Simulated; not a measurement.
# W2Co2O8, PBE +U: a self-consistent calculation at fixed positions

Program: an electronic-structure code (development build), plane waves with its own PAW datasets. The cell is a known structure type with other elements put in, at an estimated volume. It was generated, and needn't be a real material.

## Input

Lengths are in Å, energies in eV and positions fractional. Keys for the starting density, mixing and convergence are left out.

```yaml
crystal:
  lattice:
    - [4.64054999, 0.0, 0.0]
    - [0.72045843, 5.71106972, 0.0]
    - [-0.20746408, -0.12370239, 4.80796667]
  atoms:
    - { symbol: W, position: [0.02117, 0.17347, 0.25421], spin: 1.0 }
    - { symbol: W, position: [0.97883, 0.82653, 0.74579], spin: -1.0 }
    - { symbol: Co, position: [0.4953, 0.6601, 0.2453], spin: 3.0 }
    - { symbol: Co, position: [0.5047, 0.3399, 0.7547], spin: -3.0 }
    - { symbol: O, position: [0.249, 0.3519, 0.4239] }
    - { symbol: O, position: [0.751, 0.6481, 0.5761] }
    - { symbol: O, position: [0.2162, 0.8811, 0.4276] }
    - { symbol: O, position: [0.7838, 0.1189, 0.5724] }
    - { symbol: O, position: [0.7362, 0.3801, 0.097] }
    - { symbol: O, position: [0.2638, 0.6199, 0.903] }
    - { symbol: O, position: [0.779, 0.9073, 0.0502] }
    - { symbol: O, position: [0.221, 0.0927, 0.9498] }
kpoints:
  mp_grid: { grid: [4, 3, 4], shift: [0.0, 0.5, 0.0] }
magnetization:
  spin_polarized: true
scf:
  occupations: { method: fermi_dirac }
hamiltonian:
  pseudopotentials: { kind: paw }
  xc: pbe
  hubbard:
    projectors: all-electron-ortho-atomic
    sites:
      - { species: Co, l: d, u_eff: 2.91 }
      - { species: W, l: d, u_eff: 3.63 }
basis:
  ecutwfc: 420
```

## Result

- Free energy: -35550.8485 eV per cell, -2962.5707 eV per atom (its zero depends on the PAW datasets)
- Energy extrapolated to zero smearing: -35550.8484 eV per cell
- Valence electrons: 110
- k-points at the start of the run: 26
- Spin: collinear
- Total spin moment of the cell: about 0.0 μB

Electrons near each atom are the smooth valence density's integral over a sphere (radii in Å: W 1.40, Co 1.39, O 0.95). The spheres may overlap, only waves up to 11 Å⁻¹ are summed, and the values aren't ionic charges. The spin moments are the program's own, from other spheres that don't overlap.

| Atom | Electrons | Spin moment, μB |
|---|---|---|
| W 1 | 13.99 | -0.01 |
| W 2 | 13.99 | 0.01 |
| Co 3 | 16.82 | 2.44 |
| Co 4 | 16.82 | -2.44 |
| O 5 | 5.88 | -0.01 |
| O 6 | 5.88 | 0.01 |
| O 7 | 5.86 | 0.03 |
| O 8 | 5.86 | -0.03 |
| O 9 | 5.86 | 0.00 |
| O 10 | 5.86 | 0.00 |
| O 11 | 5.84 | 0.01 |
| O 12 | 5.84 | -0.01 |

Long-wave Fourier components of the smooth valence density, as its integral over the cell times exp(-iG·r), in electrons:

| h k l | d, Å | Re | Im |
|---|---|---|---|
| 0 1 0 | 5.709 | -3.28 | 0.00 |
| 0 0 1 | 4.808 | 0.19 | 0.00 |
| 1 0 0 | 4.601 | -5.86 | 0.00 |
| 1 1 0 | 3.821 | 25.1 | 0.00 |
| 0 1 -1 | 3.725 | -4.66 | 0.00 |
| 0 1 1 | 3.632 | 4.76 | 0.00 |
| 1 0 -1 | 3.392 | 0.99 | 0.00 |
| 1 -1 0 | 3.383 | 26.0 | 0.00 |
| 1 0 1 | 3.260 | -5.01 | 0.00 |
| 1 1 -1 | 3.067 | 37.4 | 0.00 |
| 1 1 1 | 2.921 | -31.7 | 0.00 |
| 0 2 0 | 2.855 | -15.9 | 0.00 |
| 1 -1 -1 | 2.785 | -29.1 | 0.00 |
| 1 -1 1 | 2.749 | 27.4 | 0.00 |

This state isn't known to be the ground state.
